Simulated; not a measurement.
# F6Cs3Ag, PBE: a self-consistent calculation at fixed positions

Program: an electronic-structure code (development build), plane waves with its own PAW datasets. The cell is a known structure type with other elements put in, then strained and with its atoms displaced. It was generated, and needn't be a real material.

## Input

Lengths are in Å, energies in eV and positions fractional. Keys for the starting density, mixing and convergence are left out.

```yaml
crystal:
  lattice:
    - [0.105378, 4.688353, 4.439013]
    - [4.693684, 0.117991, 4.4264]
    - [4.889909, 4.871966, -0.078234]
  atoms:
    - { symbol: F, position: [0.763441, 0.219422, 0.239421] }
    - { symbol: F, position: [0.230957, 0.779265, 0.237699] }
    - { symbol: F, position: [0.221341, 0.78759, 0.741182] }
    - { symbol: F, position: [0.767175, 0.231498, 0.780821] }
    - { symbol: F, position: [0.214056, 0.240812, 0.775597] }
    - { symbol: F, position: [0.769751, 0.780057, 0.230145] }
    - { symbol: Cs, position: [0.492386, 0.502064, 0.492903] }
    - { symbol: Ag, position: [0.983865, 0.013558, 0.015874] }
    - { symbol: Cs, position: [0.244954, 0.231153, 0.279411] }
    - { symbol: Cs, position: [0.748719, 0.737646, 0.782346] }
kpoints:
  mp_grid: { grid: [4, 4, 3], shift: [0.0, 0.0, 0.0] }
magnetization:
  spin_polarized: false
scf:
  occupations: { method: gaussian, width: 0.0628 }
  lower_state_search: "off"
hamiltonian:
  pseudopotentials: { kind: paw }
  xc: pbe
basis:
  ecutwfc: 420
```

## Result

- Free energy: -29455.9811 eV per cell, -2945.5981 eV per atom (its zero depends on the PAW datasets)
- Energy extrapolated to zero smearing: -29455.9746 eV per cell
- Valence electrons: 88
- k-points at the start of the run: 26
- Spin: not polarised

Electrons near each atom are the smooth valence density's integral over a sphere (radii in Å: F 0.96, Cs 1.40, Ag 1.40). The spheres may overlap, only waves up to 11 Å⁻¹ are summed, and the values aren't ionic charges.

| Atom | Electrons |
|---|---|
| F 1 | 6.68 |
| F 2 | 6.66 |
| F 3 | 6.64 |
| F 4 | 6.65 |
| F 5 | 6.67 |
| F 6 | 6.67 |
| Cs 7 | 6.82 |
| Ag 8 | 18.14 |
| Cs 9 | 6.70 |
| Cs 10 | 6.69 |

Long-wave Fourier components of the smooth valence density, as its integral over the cell times exp(-iG·r), in electrons:

| h k l | d, Å | Re | Im |
|---|---|---|---|
| 0 0 1 | 5.527 | 13.9 | -2.01 |
| 1 1 1 | 5.402 | 14.0 | -1.84 |
| 1 0 0 | 5.255 | 15.6 | 1.52 |
| 0 1 0 | 5.235 | 16.6 | -1.48 |
| 0 1 1 | 4.731 | 23.0 | -4.36 |
| 1 0 1 | 4.714 | 23.4 | 4.92 |
| 1 1 0 | 4.471 | 23.6 | -0.66 |
| 1 1 2 | 3.451 | 13.3 | -4.72 |
| 1 0 -1 | 3.281 | 12.6 | 4.27 |
| 0 1 -1 | 3.266 | 12.6 | 1.33 |
| 1 -1 0 | 3.238 | 12.7 | 2.19 |
| 2 1 1 | 3.222 | 12.8 | 2.50 |
| 1 2 1 | 3.219 | 12.7 | -2.80 |
| 0 1 2 | 2.907 | 9.31 | -4.21 |

This state isn't known to be the ground state.
